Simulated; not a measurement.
# Li3B3H9, r2SCAN: a self-consistent calculation at fixed positions

Program: an electronic-structure code (development build), plane waves with its own PAW datasets. The system is an isolated atom, molecule or cluster in a periodic box.

## Input

Lengths are in Å, energies in eV and positions fractional. Keys for the starting density, mixing and convergence are left out.

```yaml
crystal:
  lattice:
    - [15.606745, 0.0, 0.0]
    - [0.0, 15.606745, 0.0]
    - [0.0, 0.0, 15.606745]
  atoms:
    - { symbol: Li, position: [0.5, 0.5, 0.5] }
    - { symbol: B, position: [0.6033111, 0.420266183, 0.584932195] }
    - { symbol: H, position: [0.6033111, 0.404977747, 0.661217907] }
    - { symbol: H, position: [0.6033111, 0.498136552, 0.583202898] }
    - { symbol: H, position: [0.539770641, 0.389549893, 0.549993623] }
    - { symbol: H, position: [0.666851559, 0.389549893, 0.549993623] }
    - { symbol: B, position: [0.3966889, 0.579733817, 0.584932195] }
    - { symbol: H, position: [0.3966889, 0.501863448, 0.583202898] }
    - { symbol: H, position: [0.460229359, 0.610450107, 0.549993623] }
    - { symbol: H, position: [0.3966889, 0.595022253, 0.661217907] }
    - { symbol: H, position: [0.333148441, 0.610450107, 0.549993623] }
    - { symbol: Li, position: [0.7066222, 0.5, 0.5] }
    - { symbol: Li, position: [0.2933778, 0.5, 0.5] }
    - { symbol: B, position: [0.6033111, 0.590288823, 0.41539332] }
    - { symbol: H, position: [0.6033111, 0.575000387, 0.491679032] }
kpoints:
  mp_grid: { grid: [1, 1, 1], shift: [0.0, 0.0, 0.0] }
magnetization:
  spin_polarized: true
scf:
  occupations: { method: fermi_dirac, width: 0.0418 }
hamiltonian:
  pseudopotentials: { kind: paw }
  xc: r2scan
basis:
  ecutwfc: 500
```

## Result

- Free energy: -1225.4535 eV per cell, -81.6969 eV per atom (its zero depends on the PAW datasets)
- Energy extrapolated to zero smearing: -1225.4535 eV per cell
- Valence electrons: 27
- k-points at the start of the run: 1
- Spin: collinear
- Total spin moment of the cell: about 1.0 μB

Electrons near each atom are the smooth valence density's integral over a sphere (radii in Å: Li 1.40, B 1.15, H 0.66). The spheres may overlap, only waves up to 11 Å⁻¹ are summed, and the values aren't ionic charges. The spin moments are the program's own, from other spheres that don't overlap.

| Atom | Electrons | Spin moment, μB |
|---|---|---|
| Li 1 | 2.67 | 0.01 |
| B 2 | 3.57 | 0.00 |
| H 3 | 0.77 | 0.00 |
| H 4 | 0.80 | 0.00 |
| H 5 | 0.78 | 0.00 |
| H 6 | 0.78 | 0.00 |
| B 7 | 3.56 | 0.00 |
| H 8 | 0.79 | 0.00 |
| H 9 | 0.77 | 0.00 |
| H 10 | 0.77 | 0.00 |
| H 11 | 0.78 | 0.00 |
| Li 12 | 2.44 | 0.01 |
| Li 13 | 2.29 | 0.00 |
| B 14 | 2.43 | 0.09 |
| H 15 | 0.81 | -0.01 |

Long-wave Fourier components of the smooth valence density, as its integral over the cell times exp(-iG·r), in electrons:

| h k l | d, Å | Re | Im |
|---|---|---|---|
| 0 0 1 | 15.607 | -23.5 | 5.50 |
| 0 1 0 | 15.607 | -23.6 | 2.27 |
| 1 0 0 | 15.607 | -18.8 | 2.82 |
| 0 1 1 | 11.036 | 21.7 | -6.62 |
| 0 1 -1 | 11.036 | 19.7 | 2.76 |
| 1 0 1 | 11.036 | 17.3 | -6.62 |
| 1 0 -1 | 11.036 | 15.0 | 1.82 |
| 1 1 0 | 11.036 | 19.0 | -4.03 |
| 1 -1 0 | 11.036 | 13.6 | -0.66 |
| 1 1 1 | 9.011 | -17.9 | 9.51 |
| 1 1 -1 | 9.011 | -14.6 | -2.63 |
| 1 -1 1 | 9.011 | -12.1 | 1.70 |
| 1 -1 -1 | 9.011 | -11.7 | -0.56 |
| 0 0 2 | 7.803 | 15.3 | -8.17 |

This state isn't known to be the ground state.
